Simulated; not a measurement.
# YbGe2Al2, r2SCAN +U: a self-consistent calculation at fixed positions

Program: an electronic-structure code (development build), plane waves with its own PAW datasets. The cell matches entry 1519095 of the Crystallography Open Database, at 1.026 times its volume per atom.

## Input

Lengths are in Å, energies in eV and positions fractional. Keys for the starting density, mixing and convergence are left out.

```yaml
crystal:
  lattice:
    - [4.21484017, 0.0, 0.0]
    - [-2.10742009, 3.6501585, 0.0]
    - [0.0, 0.0, 7.12962555]
  atoms:
    - { symbol: Yb, position: [0.0, 0.0, 0.0] }
    - { symbol: Ge, position: [0.33333, 0.66667, 0.2585] }
    - { symbol: Ge, position: [0.66667, 0.33333, 0.7415] }
    - { symbol: Al, position: [0.33333, 0.66667, 0.6323] }
    - { symbol: Al, position: [0.66667, 0.33333, 0.3677] }
kpoints:
  mp_grid: { grid: [5, 5, 3], shift: [0.0, 0.0, 0.0] }
magnetization:
  spin_polarized: false
scf:
  occupations: { method: fermi_dirac, width: 0.018 }
hamiltonian:
  pseudopotentials: { kind: paw }
  xc: r2scan
  hubbard:
    projectors: atomic
    sites: [{ species: Yb, l: f, u: 4.29, j: 0.45 }]
basis:
  ecutwfc: 500
```

## Result

- Free energy: -23494.5998 eV per cell, -4698.9200 eV per atom (its zero depends on the PAW datasets)
- Energy extrapolated to zero smearing: -23494.5988 eV per cell
- Valence electrons: 58
- k-points at the start of the run: 12
- Spin: not polarised

Electrons near each atom are the smooth valence density's integral over a sphere (radii in Å: Yb 1.40, Ge 1.40, Al 1.40). The spheres may overlap, only waves up to 11 Å⁻¹ are summed, and the values aren't ionic charges.

| Atom | Electrons |
|---|---|
| Yb 1 | 22.12 |
| Ge 2 | 13.25 |
| Ge 3 | 13.25 |
| Al 4 | 2.07 |
| Al 5 | 2.07 |

Eigenvalues of the Hubbard occupation matrices (for one spin):

- Yb 1 4f: 0.99 0.99 0.99 0.99 0.99 0.99 1.00

Long-wave Fourier components of the smooth valence density, as its integral over the cell times exp(-iG·r), in electrons:

| h k l | d, Å | Re | Im |
|---|---|---|---|
| 0 0 1 | 7.130 | 17.7 | 0.00 |
| 0 1 0 | 3.650 | 6.50 | 0.00 |
| 1 -1 0 | 3.650 | 6.50 | 0.00 |
| 1 0 0 | 3.650 | 6.50 | 0.00 |
| 0 0 2 | 3.565 | -3.38 | 0.00 |
| 0 1 1 | 3.249 | 35.1 | 0.00 |
| 0 1 -1 | 3.249 | 1.42 | 0.00 |
| 1 0 1 | 3.249 | 1.42 | 0.00 |
| 1 0 -1 | 3.249 | 35.1 | 0.00 |
| 1 -1 1 | 3.249 | 35.1 | 0.00 |
| 1 -1 -1 | 3.249 | 1.42 | 0.00 |
| 0 1 2 | 2.550 | 22.2 | 0.00 |
| 0 1 -2 | 2.550 | 25.0 | 0.00 |
| 1 0 2 | 2.550 | 25.0 | 0.00 |

This state isn't known to be the ground state.
